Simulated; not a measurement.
# Si4Cr2, LDA +U with spin-orbit coupling: a self-consistent calculation at fixed positions

Program: an electronic-structure code (development build), plane waves with its own PAW datasets. The cell is a known structure type with other elements put in, then strained and with its atoms displaced. It was generated, and needn't be a real material.

## Input

Lengths are in Å, energies in eV and positions fractional. Keys for the starting density, mixing and convergence are left out.

```yaml
crystal:
  lattice:
    - [-0.002996, 2.949102, -0.013911]
    - [4.016874, -1.478605, 0.003355]
    - [-0.596954, 1.503491, -6.046945]
  atoms:
    - { symbol: Si, position: [0.738534, 0.816128, 0.613863] }
    - { symbol: Si, position: [0.347716, 0.231615, 0.397121] }
    - { symbol: Si, position: [0.106355, 0.220991, 0.977093] }
    - { symbol: Si, position: [0.90444, 0.728971, 0.019159] }
    - { symbol: Cr, position: [0.772238, 0.327135, 0.736633], spin: 3, spin_axis: [-0.07842, 0.6054, -0.79205] }
    - { symbol: Cr, position: [0.23013, 0.665412, 0.287268], spin: 3, spin_axis: [0.09462, 0.25914, 0.96119] }
kpoints:
  mp_grid: { grid: [7, 5, 3], shift: [0.5, 0.0, 0.5] }
magnetization:
  noncollinear: true
  spin_orbit: true
scf:
  occupations: { method: fermi_dirac }
hamiltonian:
  pseudopotentials: { kind: paw_fr }
  xc: lda
  hubbard:
    projectors: all-electron-ortho-atomic
    sites: [{ species: Cr, l: d, u_eff: 5.78 }]
basis:
  ecutwfc: 420
```

## Result

- Free energy: -9066.8826 eV per cell, -1511.1471 eV per atom (its zero depends on the PAW datasets)
- Energy extrapolated to zero smearing: -9066.8430 eV per cell
- Valence electrons: 44
- k-points at the start of the run: 105
- Spin: spinor wavefunctions
- Total spin moment of the cell: about (1.1, 3.5, 1.7) μB

Electrons near each atom are the smooth valence density's integral over a sphere (radii in Å: Si 1.40, Cr 1.40). The spheres may overlap, only waves up to 11 Å⁻¹ are summed, and the values aren't ionic charges. The spin moments are the program's own, under a smooth weight round each atom that overlaps its neighbours', so an atom can show some of a neighbour's spin and they needn't add up to the total.

| Atom | Electrons | Spin moment (x, y, z), μB |
|---|---|---|
| Si 1 | 3.93 | 0.01, 0.01, 0.01 |
| Si 2 | 3.86 | -0.01, 0.01, -0.01 |
| Si 3 | 4.47 | 0.03, 0.03, 0.04 |
| Si 4 | 4.40 | 0.02, 0.08, 0.03 |
| Cr 5 | 14.60 | 1.01, 0.71, 1.33 |
| Cr 6 | 14.36 | 0.08, 2.64, 0.29 |

Eigenvalues of the Hubbard occupation matrices (spin and orbital together):

- Cr 5 3d: 0.10 0.17 0.22 0.56 0.59 0.64 0.77 0.80 0.84 0.90
- Cr 6 3d: 0.10 0.13 0.18 0.32 0.38 0.80 0.83 0.87 0.90 0.91

Long-wave Fourier components of the smooth valence density, as the integral over the cell of the density times exp(-iG·r), in electrons:

| h k l | d, Å | Re | Im |
|---|---|---|---|
| 0 0 1 | 6.040 | -2.64 | 0.55 |
| 0 1 0 | 3.996 | -9.62 | -0.44 |
| 0 1 -1 | 3.493 | -15.4 | -1.80 |
| 0 1 1 | 3.193 | 17.0 | -0.50 |
| 0 0 2 | 3.020 | -15.3 | 2.79 |
| 1 -1 1 | 2.723 | 8.24 | -0.93 |
| 1 0 0 | 2.711 | 3.27 | 0.13 |
| 1 0 1 | 2.682 | -16.7 | 1.60 |
| 1 -1 0 | 2.673 | -14.0 | 0.14 |
| 0 1 -2 | 2.531 | 10.8 | 2.21 |
| 1 -1 2 | 2.328 | 12.6 | -2.32 |
| 1 0 -1 | 2.307 | 15.9 | 0.85 |
| 0 1 2 | 2.304 | 3.89 | -0.51 |
| 1 0 2 | 2.254 | 3.93 | -0.64 |

This state isn't known to be the ground state.
